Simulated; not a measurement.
# Si2Ti5B, PBE: a self-consistent calculation at fixed positions

Program: an electronic-structure code (development build), plane waves with its own PAW datasets. The cell is a crystal's, with a point defect. It was generated, and needn't be a real material.

## Input

Lengths are in Å, energies in eV and positions fractional. Keys for the starting density, mixing and convergence are left out.

```yaml
crystal:
  lattice:
    - [3.298955, 5.784675, -0.106463]
    - [-3.442062, 5.867298, 0.133134]
    - [-0.117578, 0.007557, 3.35569]
  atoms:
    - { symbol: Si, position: [0.332656, 0.331698, 0.490787] }
    - { symbol: Si, position: [0.669257, 0.669974, 0.498473] }
    - { symbol: Ti, position: [0.607619, 0.400037, 0.009948] }
    - { symbol: Ti, position: [0.999779, 0.595046, 0.99979] }
    - { symbol: Ti, position: [0.249555, 0.747715, 0.504634] }
    - { symbol: Ti, position: [0.755608, 0.994299, 0.499682] }
    - { symbol: Ti, position: [0.996462, 0.243739, 0.513474] }
    - { symbol: B, position: [0.006484, 0.006181, 0.008581] }
kpoints:
  mp_grid: { grid: [3, 3, 5], shift: [0.0, 0.5, 0.5] }
magnetization:
  spin_polarized: false
scf:
  occupations: { method: methfessel_paxton, width: 0.0212 }
  lower_state_search: "off"
hamiltonian:
  pseudopotentials: { kind: paw }
  xc: pbe
basis:
  ecutwfc: 420
```

## Result

- Free energy: -13927.8131 eV per cell, -1740.9766 eV per atom (its zero depends on the PAW datasets)
- Energy extrapolated to zero smearing: -13927.8132 eV per cell
- Valence electrons: 71
- k-points at the start of the run: 23
- Spin: not polarised

Electrons near each atom are the smooth valence density's integral over a sphere (radii in Å: Si 1.40, Ti 1.40, B 1.15). The spheres may overlap, only waves up to 11 Å⁻¹ are summed, and the values aren't ionic charges.

| Atom | Electrons |
|---|---|
| Si 1 | 3.50 |
| Si 2 | 3.56 |
| Ti 3 | 10.98 |
| Ti 4 | 11.01 |
| Ti 5 | 11.00 |
| Ti 6 | 11.00 |
| Ti 7 | 11.06 |
| B 8 | 2.81 |

Long-wave Fourier components of the smooth valence density, as its integral over the cell times exp(-iG·r), in electrons:

| h k l | d, Å | Re | Im |
|---|---|---|---|
| 0 1 0 | 5.888 | -6.69 | 0.03 |
| 1 1 0 | 5.825 | 12.1 | 5.32 |
| 1 0 0 | 5.765 | 12.6 | 6.60 |
| 1 2 0 | 3.399 | -7.60 | 3.00 |
| 1 -1 0 | 3.364 | -7.15 | 3.73 |
| 0 0 1 | 3.349 | -9.16 | 0.18 |
| 2 1 0 | 3.328 | -14.8 | -5.97 |
| 0 1 1 | 2.994 | -16.7 | -0.21 |
| 1 0 -1 | 2.973 | -3.87 | 3.24 |
| 0 2 0 | 2.944 | -1.96 | -0.22 |
| 2 2 0 | 2.912 | 3.18 | -7.98 |
| 1 1 1 | 2.908 | -3.39 | 2.95 |
| 1 1 -1 | 2.900 | -4.60 | 3.44 |
| 2 0 0 | 2.882 | 1.97 | -6.03 |

This state isn't known to be the ground state.
